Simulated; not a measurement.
# N2Lu2Bi, PBE: a self-consistent calculation at fixed positions

Program: an electronic-structure code (development build), plane waves with its own PAW datasets. The cell is a known structure type with other elements put in, at an estimated volume. It was generated, and needn't be a real material.

## Input

Lengths are in Å, energies in eV and positions fractional. Keys for the starting density, mixing and convergence are left out.

```yaml
crystal:
  lattice:
    - [0.0, 3.944263, 0.0]
    - [3.944263, 0.0, 0.0]
    - [1.972131, 1.972131, -6.298051]
  atoms:
    - { symbol: "N", position: [0.25, 0.75, 0.5] }
    - { symbol: "N", position: [0.75, 0.25, 0.5] }
    - { symbol: Lu, position: [0.344, 0.344, 0.312] }
    - { symbol: Lu, position: [0.656, 0.656, 0.688] }
    - { symbol: Bi, position: [0.0, 0.0, 0.0] }
kpoints:
  mp_grid: { grid: [5, 5, 3], shift: [0.5, 0.5, 0.5] }
magnetization:
  spin_polarized: false
scf:
  occupations: { method: fermi_dirac }
  lower_state_search: "off"
hamiltonian:
  pseudopotentials: { kind: paw }
  xc: pbe
basis:
  ecutwfc: 420
```

## Result

- Free energy: -42632.5799 eV per cell, -8526.5160 eV per atom (its zero depends on the PAW datasets)
- Energy extrapolated to zero smearing: -42632.5078 eV per cell
- Valence electrons: 75
- k-points at the start of the run: 24
- Spin: not polarised

Electrons near each atom are the smooth valence density's integral over a sphere (radii in Å: N 1.02, Lu 1.40, Bi 1.40). The spheres may overlap, only waves up to 11 Å⁻¹ are summed, and the values aren't ionic charges.

| Atom | Electrons |
|---|---|
| N 1 | 4.73 |
| N 2 | 4.73 |
| Lu 3 | 23.01 |
| Lu 4 | 23.01 |
| Bi 5 | 12.83 |

Long-wave Fourier components of the smooth valence density, as its integral over the cell times exp(-iG·r), in electrons:

| h k l | d, Å | Re | Im |
|---|---|---|---|
| 0 0 1 | 6.298 | -13.8 | 0.00 |
| 0 1 0 | 3.764 | -11.7 | 0.00 |
| 0 1 1 | 3.764 | -11.7 | 0.00 |
| 1 0 0 | 3.764 | -11.7 | 0.00 |
| 1 0 1 | 3.764 | -11.7 | 0.00 |
| 0 0 2 | 3.149 | -9.67 | 0.00 |
| 0 1 2 | 2.875 | 40.4 | 0.00 |
| 0 1 -1 | 2.875 | 40.4 | 0.00 |
| 1 0 2 | 2.875 | 40.4 | 0.00 |
| 1 0 -1 | 2.875 | 40.4 | 0.00 |
| 1 1 1 | 2.789 | 33.6 | 0.00 |
| 1 -1 0 | 2.789 | 33.6 | 0.00 |
| 1 -1 1 | 2.550 | 0.56 | 0.00 |
| 1 -1 -1 | 2.550 | 0.56 | 0.00 |

This state isn't known to be the ground state.
